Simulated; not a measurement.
# Nd2Mg2, r2SCAN +U: a self-consistent calculation at fixed positions

Program: an electronic-structure code (development build), plane waves with its own PAW datasets. The cell matches entry 1537774 of the Crystallography Open Database, at 0.976 times its volume per atom.

## Input

Lengths are in Å, energies in eV and positions fractional. Keys for the starting density, mixing and convergence are left out.

```yaml
crystal:
  lattice:
    - [3.83760464, 0.0, 3.83760464]
    - [0.0, 3.83760464, 0.0]
    - [3.83760464, 0.0, -3.83760464]
  atoms:
    - { symbol: Nd, position: [0.0, 0.5, 0.5] }
    - { symbol: Nd, position: [0.5, 0.5, 0.0] }
    - { symbol: Mg, position: [0.0, 0.0, 0.0] }
    - { symbol: Mg, position: [0.5, 0.0, 0.5] }
kpoints:
  mp_grid: { grid: [4, 5, 4], shift: [0.5, 0.5, 0.5] }
magnetization:
  spin_polarized: true
scf:
  occupations: { method: fermi_dirac, width: 0.0217 }
hamiltonian:
  pseudopotentials: { kind: paw }
  xc: r2scan
  hubbard:
    projectors: all-electron-ortho-atomic
    sites: [{ species: Nd, l: f, u_eff: 4.68 }]
basis:
  ecutwfc: 500
```

## Result

- Free energy: -18543.0731 eV per cell, -4635.7683 eV per atom (its zero depends on the PAW datasets)
- Energy extrapolated to zero smearing: -18543.0709 eV per cell
- Valence electrons: 48
- k-points at the start of the run: 40 (the crystal's symmetry wasn't imposed)
- Spin: collinear
- Total spin moment of the cell: about 7.8 μB

Electrons near each atom are the smooth valence density's integral over a sphere (radii in Å: Nd 1.40, Mg 1.40). The spheres may overlap, only waves up to 11 Å⁻¹ are summed, and the values aren't ionic charges. The spin moments are the program's own, from other spheres that don't overlap.

| Atom | Electrons | Spin moment, μB |
|---|---|---|
| Nd 1 | 11.44 | 3.36 |
| Nd 2 | 11.44 | 3.36 |
| Mg 3 | 8.97 | 0.06 |
| Mg 4 | 8.98 | 0.07 |

Long-wave Fourier components of the smooth valence density, as its integral over the cell times exp(-iG·r), in electrons:

| h k l | d, Å | Re | Im |
|---|---|---|---|
| 1 0 -1 | 3.838 | -1.01 | 0.00 |
| 0 1 0 | 3.838 | -1.03 | 0.00 |
| 1 0 1 | 3.838 | -1.01 | 0.00 |
| 0 0 2 | 2.714 | 24.7 | 0.00 |
| 1 1 -1 | 2.714 | 24.7 | 0.00 |
| 1 -1 -1 | 2.714 | 24.7 | 0.00 |
| 1 1 1 | 2.714 | 24.7 | 0.00 |
| 1 -1 1 | 2.714 | 24.7 | 0.00 |
| 2 0 0 | 2.714 | 24.7 | 0.00 |
| 0 1 2 | 2.216 | 4.06 | 0.00 |
| 0 1 -2 | 2.216 | 4.07 | 0.00 |
| 2 1 0 | 2.216 | 4.07 | 0.00 |
| 2 -1 0 | 2.216 | 4.06 | 0.00 |
| 2 0 -2 | 1.919 | 17.0 | 0.00 |

This state isn't known to be the ground state. An open f shell has many self-consistent states, and a run often ends in a higher one.
